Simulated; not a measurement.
# CdO, PBE: a self-consistent calculation at fixed positions

Program: an electronic-structure code (development build), plane waves with its own PAW datasets. The cell matches entry 1011003 of the Crystallography Open Database, at 0.999 times its volume per atom.

## Input

Lengths are in Å, energies in eV and positions fractional. Keys for the starting density, mixing and convergence are left out.

```yaml
crystal:
  lattice:
    - [0.0, 2.348805, 2.348805]
    - [2.348805, 0.0, 2.348805]
    - [2.348805, 2.348805, 0.0]
  atoms:
    - { symbol: Cd, position: [0.0, 0.0, 0.0] }
    - { symbol: O, position: [0.5, 0.5, 0.5] }
kpoints:
  mp_grid: { grid: [7, 7, 7], shift: [0.0, 0.0, 0.0] }
magnetization:
  spin_polarized: false
scf:
  occupations: { method: fermi_dirac }
  lower_state_search: "off"
hamiltonian:
  pseudopotentials: { kind: paw }
  xc: pbe
basis:
  ecutwfc: 420
```

## Result

- Free energy: -8821.4215 eV per cell, -4410.7107 eV per atom (its zero depends on the PAW datasets)
- Energy extrapolated to zero smearing: -8821.4200 eV per cell
- Valence electrons: 26
- k-points at the start of the run: 20
- Spin: not polarised

Electrons near each atom are the smooth valence density's integral over a sphere (radii in Å: Cd 1.40, O 0.95). The spheres may overlap, only waves up to 11 Å⁻¹ are summed, and the values aren't ionic charges.

| Atom | Electrons |
|---|---|
| Cd 1 | 18.72 |
| O 2 | 5.59 |

Long-wave Fourier components of the smooth valence density, as its integral over the cell times exp(-iG·r), in electrons:

| h k l | d, Å | Re | Im |
|---|---|---|---|
| 0 0 1 | 2.712 | 8.36 | 0.00 |
| 0 1 0 | 2.712 | 8.36 | 0.00 |
| 1 0 0 | 2.712 | 8.36 | 0.00 |
| 1 1 1 | 2.712 | 8.36 | 0.00 |
| 0 1 1 | 2.349 | 14.8 | 0.00 |
| 1 0 1 | 2.349 | 14.8 | 0.00 |
| 1 1 0 | 2.349 | 14.8 | 0.00 |
| 0 1 -1 | 1.661 | 9.30 | 0.00 |
| 1 0 -1 | 1.661 | 9.30 | 0.00 |
| 1 1 2 | 1.661 | 9.30 | 0.00 |
| 1 2 1 | 1.661 | 9.30 | 0.00 |
| 1 -1 0 | 1.661 | 9.30 | 0.00 |
| 2 1 1 | 1.661 | 9.30 | 0.00 |
| 0 1 2 | 1.416 | 3.71 | 0.00 |

This state isn't known to be the ground state.
